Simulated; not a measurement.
# Nb2S4Sn, PBE: a self-consistent calculation at fixed positions

Program: an electronic-structure code (development build), plane waves with its own PAW datasets. The cell is a known structure type with other elements put in, then strained and with its atoms displaced. It was generated, and needn't be a real material.

## Input

Lengths are in Å, energies in eV and positions fractional. Keys for the starting density, mixing and convergence are left out.

```yaml
crystal:
  lattice:
    - [-0.002415, 5.234279, -0.02196]
    - [5.493951, -0.002415, -0.051635]
    - [2.797417, 2.637898, -5.310915]
  atoms:
    - { symbol: Nb, position: [0.469843, 0.491871, 0.004749], spin: 1, spin_axis: [0.42665, 0.40232, -0.81] }
    - { symbol: Nb, position: [0.261885, 0.760136, 0.495315], spin: -1, spin_axis: [0.42665, 0.40232, -0.81] }
    - { symbol: S, position: [0.892191, 0.313256, 0.749325] }
    - { symbol: S, position: [0.702683, 0.671868, 0.201882] }
    - { symbol: S, position: [0.337236, 0.861893, 0.820967] }
    - { symbol: S, position: [0.058547, 0.131725, 0.193961] }
    - { symbol: Sn, position: [0.738214, 0.261663, 0.500546] }
kpoints:
  mp_grid: { grid: [4, 4, 4], shift: [0.5, 0.5, 0.0] }
magnetization:
  noncollinear: true
  spin_orbit: false
scf:
  occupations: { method: fermi_dirac }
hamiltonian:
  pseudopotentials: { kind: paw }
  xc: pbe
basis:
  ecutwfc: 420
```

## Result

- Free energy: -18736.6712 eV per cell, -2676.6673 eV per atom (its zero depends on the PAW datasets)
- Energy extrapolated to zero smearing: -18736.5581 eV per cell
- Valence electrons: 64
- k-points at the start of the run: 32
- Spin: spinor wavefunctions
- Total spin moment of the cell: about (-0.8, -0.7, 1.5) μB

Electrons near each atom are the smooth valence density's integral over a sphere (radii in Å: Nb 1.40, S 1.32, Sn 1.40). The spheres may overlap, only waves up to 11 Å⁻¹ are summed, and the values aren't ionic charges. The spin moments are the program's own, under a smooth weight round each atom that overlaps its neighbours', so an atom can show some of a neighbour's spin and they needn't add up to the total.

| Atom | Electrons | Spin moment (x, y, z), μB |
|---|---|---|
| Nb 1 | 11.49 | -0.04, -0.03, 0.07 |
| Nb 2 | 11.12 | -0.40, -0.38, 0.76 |
| S 3 | 5.51 | -0.01, -0.01, 0.02 |
| S 4 | 5.45 | -0.01, -0.01, 0.01 |
| S 5 | 5.64 | -0.01, -0.01, 0.02 |
| S 6 | 5.40 | -0.01, -0.01, 0.01 |
| Sn 7 | 12.63 | -0.01, -0.01, 0.01 |

Long-wave Fourier components of the smooth valence density, as its integral over the cell times exp(-iG·r), in electrons:

| h k l | d, Å | Re | Im |
|---|---|---|---|
| 0 0 1 | 5.273 | -6.34 | -0.52 |
| 0 1 1 | 4.911 | -5.98 | 2.45 |
| 0 1 0 | 4.834 | -7.97 | -1.67 |
| 1 0 1 | 4.704 | -5.20 | -4.85 |
| 1 0 0 | 4.673 | -7.12 | 0.88 |
| 1 -1 0 | 3.791 | -9.51 | 1.99 |
| 1 1 1 | 3.787 | -8.57 | 2.53 |
| 1 1 2 | 3.105 | 20.9 | 9.89 |
| 1 -1 -1 | 3.089 | 22.8 | 12.1 |
| 1 -1 1 | 3.068 | 22.1 | -7.54 |
| 1 1 0 | 3.049 | 22.4 | -8.93 |
| 0 1 2 | 2.987 | -9.31 | 0.37 |
| 0 1 -1 | 2.936 | -6.66 | 1.70 |
| 1 0 2 | 2.930 | -7.03 | -3.23 |

This state isn't known to be the ground state.
